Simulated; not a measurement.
# Mg2Ti4Tb4, PBE +U: a self-consistent calculation at fixed positions

Program: an electronic-structure code (development build), plane waves with its own PAW datasets. The cell is a known structure type with other elements put in, at an estimated volume. It was generated, and needn't be a real material.

## Input

Lengths are in Å, energies in eV and positions fractional. Keys for the starting density, mixing and convergence are left out.

```yaml
crystal:
  lattice:
    - [7.68027029, 0.0, 0.0]
    - [0.0, 7.68027029, 0.0]
    - [0.0, 0.0, 3.83278242]
  atoms:
    - { symbol: Mg, position: [0.0, 0.0, 0.0] }
    - { symbol: Mg, position: [0.5, 0.5, 0.0] }
    - { symbol: Ti, position: [0.36806, 0.86806, 0.0], spin: 0.7 }
    - { symbol: Ti, position: [0.13194, 0.36806, 0.0], spin: 0.7 }
    - { symbol: Ti, position: [0.63194, 0.13194, 0.0], spin: 0.7 }
    - { symbol: Ti, position: [0.86806, 0.63194, 0.0], spin: 0.7 }
    - { symbol: Tb, position: [0.16867, 0.66867, 0.5], spin: 4.2 }
    - { symbol: Tb, position: [0.33133, 0.16867, 0.5], spin: 4.2 }
    - { symbol: Tb, position: [0.83133, 0.33133, 0.5], spin: 4.2 }
    - { symbol: Tb, position: [0.66867, 0.83133, 0.5], spin: 4.2 }
  symmetry: { detect: false, time_reversal: true }
kpoints:
  mp_grid: { grid: [3, 3, 5], shift: [0.0, 0.0, 0.0] }
magnetization:
  spin_polarized: true
scf:
  occupations: { method: fermi_dirac, width: 0.0111 }
hamiltonian:
  pseudopotentials: { kind: paw }
  xc: pbe
  hubbard:
    projectors: all-electron-ortho-atomic
    sites: [{ species: Ti, l: d, u_eff: 4.86 }]
basis:
  ecutwfc: 420
```

## Result

- Free energy: -53603.2426 eV per cell, -5360.3243 eV per atom (its zero depends on the PAW datasets)
- Energy extrapolated to zero smearing: -53603.2391 eV per cell
- Valence electrons: 144
- k-points at the start of the run: 23
- Spin: collinear
- Total spin moment of the cell: about 0.0 μB

Electrons near each atom are the smooth valence density's integral over a sphere (radii in Å: Mg 1.40, Ti 1.40, Tb 1.40). The spheres may overlap, only waves up to 11 Å⁻¹ are summed, and the values aren't ionic charges. The spin moments are the program's own, from other spheres that don't overlap.

| Atom | Electrons | Spin moment, μB |
|---|---|---|
| Mg 1 | 9.02 | 0.00 |
| Mg 2 | 9.02 | 0.00 |
| Ti 3 | 10.96 | 1.91 |
| Ti 4 | 10.96 | -1.91 |
| Ti 5 | 10.96 | -1.91 |
| Ti 6 | 10.96 | 1.91 |
| Tb 7 | 16.92 | -5.91 |
| Tb 8 | 16.92 | 5.91 |
| Tb 9 | 16.92 | 5.91 |
| Tb 10 | 16.92 | -5.91 |

Long-wave Fourier components of the smooth valence density, as its integral over the cell times exp(-iG·r), in electrons:

| h k l | d, Å | Re | Im |
|---|---|---|---|
| 1 1 0 | 5.431 | -16.2 | 0.00 |
| 1 -1 0 | 5.431 | -16.2 | 0.00 |
| 0 2 0 | 3.840 | -15.6 | 0.00 |
| 2 0 0 | 3.840 | -15.5 | 0.00 |
| 0 0 1 | 3.833 | -3.97 | 0.00 |
| 1 2 0 | 3.435 | -14.1 | 0.00 |
| 1 -2 0 | 3.435 | 14.1 | 0.00 |
| 2 1 0 | 3.435 | 14.0 | 0.00 |
| 2 -1 0 | 3.435 | -14.0 | 0.00 |
| 1 1 1 | 3.131 | 12.1 | 0.00 |
| 1 1 -1 | 3.131 | 12.1 | 0.00 |
| 1 -1 1 | 3.131 | 12.1 | 0.00 |
| 1 -1 -1 | 3.131 | 12.1 | 0.00 |
| 2 2 0 | 2.715 | 25.4 | 0.00 |

This state isn't known to be the ground state. An open f shell has many self-consistent states, and a run often ends in a higher one.
